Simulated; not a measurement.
# Gd2As2Ag2, PBE: a self-consistent calculation at fixed positions

Program: an electronic-structure code (development build), plane waves with its own PAW datasets. The cell is a known structure type with other elements put in, at an estimated volume. It was generated, and needn't be a real material.

## Input

Lengths are in Å, energies in eV and positions fractional. Keys for the starting density, mixing and convergence are left out.

```yaml
crystal:
  lattice:
    - [2.22218478, 3.84893658, 0.0]
    - [-2.22218478, 3.84893658, 0.0]
    - [0.0, 0.0, 7.97841176]
  atoms:
    - { symbol: Gd, position: [0.0, 0.0, 0.0], spin: 7, spin_axis: [0.5, 0.86603, 0.0] }
    - { symbol: Gd, position: [0.0, 0.0, 0.5], spin: 7, spin_axis: [0.5, 0.86603, 0.0] }
    - { symbol: As, position: [0.3333, 0.3334, 0.25] }
    - { symbol: As, position: [0.6666, 0.6667, 0.75] }
    - { symbol: Ag, position: [0.3333, 0.3334, 0.75] }
    - { symbol: Ag, position: [0.6666, 0.6667, 0.25] }
kpoints:
  mp_grid: { grid: [5, 5, 3], shift: [0.0, 0.0, 0.5] }
magnetization:
  noncollinear: true
  spin_orbit: false
scf:
  occupations: { method: fermi_dirac }
hamiltonian:
  pseudopotentials: { kind: paw }
  xc: pbe
basis:
  ecutwfc: 420
```

## Result

- Free energy: -43562.1595 eV per cell, -7260.3599 eV per atom (its zero depends on the PAW datasets)
- Energy extrapolated to zero smearing: -43562.0477 eV per cell
- Valence electrons: 104
- k-points at the start of the run: 18
- Spin: spinor wavefunctions
- Total spin moment of the cell: about (7.3, 12.6, 0.0) μB

Electrons near each atom are the smooth valence density's integral over a sphere (radii in Å: Gd 1.40, As 1.40, Ag 1.40). The spheres may overlap, only waves up to 11 Å⁻¹ are summed, and the values aren't ionic charges. The spin moments are the program's own, under a smooth weight round each atom that overlaps its neighbours', so an atom can show some of a neighbour's spin and they needn't add up to the total.

| Atom | Electrons | Spin moment (x, y, z), μB |
|---|---|---|
| Gd 1 | 15.66 | 3.32, 5.75, 0.00 |
| Gd 2 | 15.66 | 3.32, 5.75, 0.00 |
| As 3 | 14.17 | -0.01, -0.02, 0.00 |
| As 4 | 14.17 | -0.01, -0.02, 0.00 |
| Ag 5 | 18.25 | 0.01, 0.02, 0.00 |
| Ag 6 | 18.25 | 0.01, 0.02, 0.00 |

Long-wave Fourier components of the smooth valence density, as its integral over the cell times exp(-iG·r), in electrons:

| h k l | d, Å | Re | Im |
|---|---|---|---|
| 0 0 2 | 3.989 | -27.8 | 0.00 |
| 0 1 0 | 3.849 | -1.35 | 0.01 |
| 1 0 0 | 3.849 | -1.35 | -0.01 |
| 1 1 0 | 3.849 | -1.33 | 0.00 |
| 0 1 1 | 3.467 | 4.94 | 0.00 |
| 0 1 -1 | 3.467 | -4.94 | 0.00 |
| 1 0 1 | 3.467 | 4.94 | 0.00 |
| 1 0 -1 | 3.467 | -4.94 | 0.00 |
| 1 1 1 | 3.467 | -4.95 | 0.00 |
| 1 1 -1 | 3.467 | 4.95 | 0.00 |
| 0 1 2 | 2.770 | 40.7 | -0.01 |
| 0 1 -2 | 2.770 | 40.7 | -0.01 |
| 1 0 2 | 2.770 | 40.7 | 0.01 |
| 1 0 -2 | 2.770 | 40.7 | 0.01 |

This state isn't known to be the ground state.
